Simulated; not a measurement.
# Cd4P3K, a composed functional: a self-consistent calculation at fixed positions

Program: an electronic-structure code (development build), plane waves with its own PAW datasets. The cell is a known structure type with other elements put in, at an estimated volume. It was generated, and needn't be a real material.

## Input

Lengths are in Å, energies in eV and positions fractional. Keys for the starting density, mixing and convergence are left out.

```yaml
crystal:
  lattice:
    - [2.16975, 3.758111, 0.0]
    - [-2.16975, 3.758111, 0.0]
    - [0.0, -2.505408, 11.616901]
  atoms:
    - { symbol: Cd, position: [0.08918, 0.08918, 0.26754] }
    - { symbol: Cd, position: [0.91082, 0.91082, 0.73246] }
    - { symbol: Cd, position: [0.30141, 0.30141, 0.90423] }
    - { symbol: Cd, position: [0.69859, 0.69859, 0.09577] }
    - { symbol: P, position: [0.22775, 0.22775, 0.68325] }
    - { symbol: P, position: [0.77225, 0.77225, 0.31675] }
    - { symbol: P, position: [0.0, 0.0, 0.0] }
    - { symbol: K, position: [0.5, 0.5, 0.5] }
kpoints:
  mp_grid: { grid: [5, 5, 2], shift: [0.0, 0.0, 0.5] }
magnetization:
  spin_polarized: false
scf:
  occupations: { method: fermi_dirac, width: 0.0426 }
  lower_state_search: "off"
hamiltonian:
  pseudopotentials: { kind: paw }
  xc: { exchange: { rpbe: 0.45, slater: 0.55 }, correlation: pbe }
basis:
  ecutwfc: 420
```

## Result

- Free energy: -36316.1073 eV per cell, -4539.5134 eV per atom (its zero depends on the PAW datasets)
- Energy extrapolated to zero smearing: -36316.1045 eV per cell
- Valence electrons: 104
- k-points at the start of the run: 15
- Spin: not polarised

Electrons near each atom are the smooth valence density's integral over a sphere (radii in Å: Cd 1.40, P 1.39, K 1.40). The spheres may overlap, only waves up to 11 Å⁻¹ are summed, and the values aren't ionic charges.

| Atom | Electrons |
|---|---|
| Cd 1 | 18.81 |
| Cd 2 | 18.81 |
| Cd 3 | 18.74 |
| Cd 4 | 18.74 |
| P 5 | 4.49 |
| P 6 | 4.49 |
| P 7 | 4.39 |
| K 8 | 7.86 |

Long-wave Fourier components of the smooth valence density, as its integral over the cell times exp(-iG·r), in electrons:

| h k l | d, Å | Re | Im |
|---|---|---|---|
| 0 0 1 | 11.617 | 20.0 | 0.00 |
| 0 0 2 | 5.809 | -15.9 | 0.00 |
| 0 0 3 | 3.872 | 4.84 | 0.00 |
| 0 1 0 | 3.736 | 13.5 | 0.00 |
| 1 0 0 | 3.736 | 13.5 | 0.00 |
| 1 1 -1 | 3.736 | 13.5 | 0.00 |
| 0 1 -1 | 3.674 | -7.45 | 0.00 |
| 1 0 -1 | 3.674 | -7.45 | 0.00 |
| 1 1 0 | 3.674 | -7.46 | 0.00 |
| 0 1 1 | 3.451 | 1.84 | 0.00 |
| 1 0 1 | 3.451 | 1.84 | 0.00 |
| 1 1 -2 | 3.451 | 1.84 | 0.00 |
| 0 1 -2 | 3.308 | -55.9 | 0.00 |
| 1 0 -2 | 3.308 | -55.9 | 0.00 |

This state isn't known to be the ground state.
